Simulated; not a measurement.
# N5La3V2, PBE: a self-consistent calculation at fixed positions

Program: an electronic-structure code (development build), plane waves with its own PAW datasets. The cell is a crystal's, with a point defect. It was generated, and needn't be a real material.

## Input

Lengths are in Å, energies in eV and positions fractional. Keys for the starting density, mixing and convergence are left out.

```yaml
crystal:
  lattice:
    - [-0.086123, 4.101126, 0.01876]
    - [3.96098, -0.086123, -0.070661]
    - [2.120323, 1.958945, -10.386849]
  atoms:
    - { symbol: "N", position: [0.919658, 0.447896, 0.170019] }
    - { symbol: "N", position: [0.42832, 0.961452, 0.166967] }
    - { symbol: "N", position: [0.079249, 0.565394, 0.81427] }
    - { symbol: La, position: [0.039936, 0.019543, 0.993465] }
    - { symbol: V, position: [0.336186, 0.375498, 0.21293], spin: 2.0 }
    - { symbol: V, position: [0.586616, 0.621554, 0.806193], spin: 2.0 }
    - { symbol: "N", position: [0.280736, 0.302431, 0.389314] }
    - { symbol: "N", position: [0.707073, 0.695995, 0.601209] }
    - { symbol: La, position: [0.791928, 0.862068, 0.373033] }
    - { symbol: La, position: [0.172179, 0.166205, 0.625095] }
kpoints:
  mp_grid: { grid: [5, 5, 2], shift: [0.0, 0.5, 0.0] }
magnetization:
  spin_polarized: true
scf:
  occupations: { method: fermi_dirac }
hamiltonian:
  pseudopotentials: { kind: paw }
  xc: pbe
total_charge: -2
basis:
  ecutwfc: 420
```

## Result

- Free energy: -26481.4192 eV per cell, -2648.1419 eV per atom (its zero depends on the PAW datasets)
- Energy extrapolated to zero smearing: -26481.3422 eV per cell
- Valence electrons: 86
- k-points at the start of the run: 26
- Spin: collinear
- Total spin moment of the cell: about 1.6 μB

Electrons near each atom are the smooth valence density's integral over a sphere (radii in Å: N 1.02, La 1.40, V 1.40). The spheres may overlap, only waves up to 11 Å⁻¹ are summed, and the values aren't ionic charges. The spin moments are the program's own, from other spheres that don't overlap.

| Atom | Electrons | Spin moment, μB |
|---|---|---|
| N 1 | 4.85 | 0.02 |
| N 2 | 4.86 | 0.03 |
| N 3 | 4.83 | -0.09 |
| La 4 | 8.34 | 0.03 |
| V 5 | 13.40 | -0.26 |
| V 6 | 12.37 | 1.26 |
| N 7 | 4.90 | 0.01 |
| N 8 | 4.77 | -0.02 |
| La 9 | 8.40 | -0.01 |
| La 10 | 8.35 | 0.02 |

Long-wave Fourier components of the smooth valence density, as its integral over the cell times exp(-iG·r), in electrons:

| h k l | d, Å | Re | Im |
|---|---|---|---|
| 0 0 1 | 10.356 | 2.18 | -4.30 |
| 0 0 2 | 5.178 | -16.4 | -1.48 |
| 1 0 0 | 4.027 | -1.76 | -6.10 |
| 1 0 1 | 4.014 | -6.70 | -1.55 |
| 0 1 1 | 3.912 | -15.0 | -2.89 |
| 0 1 0 | 3.861 | -7.70 | -0.17 |
| 1 0 -1 | 3.537 | 9.29 | -3.56 |
| 1 0 2 | 3.512 | 5.07 | 2.68 |
| 0 1 2 | 3.486 | 8.15 | -3.07 |
| 0 0 3 | 3.452 | -9.80 | 2.49 |
| 0 1 -1 | 3.382 | 10.3 | 4.21 |
| 1 0 -2 | 2.925 | 15.5 | 4.09 |
| 0 1 3 | 2.913 | 23.9 | -4.00 |
| 1 -1 0 | 2.909 | 23.7 | 4.00 |

This state isn't known to be the ground state.
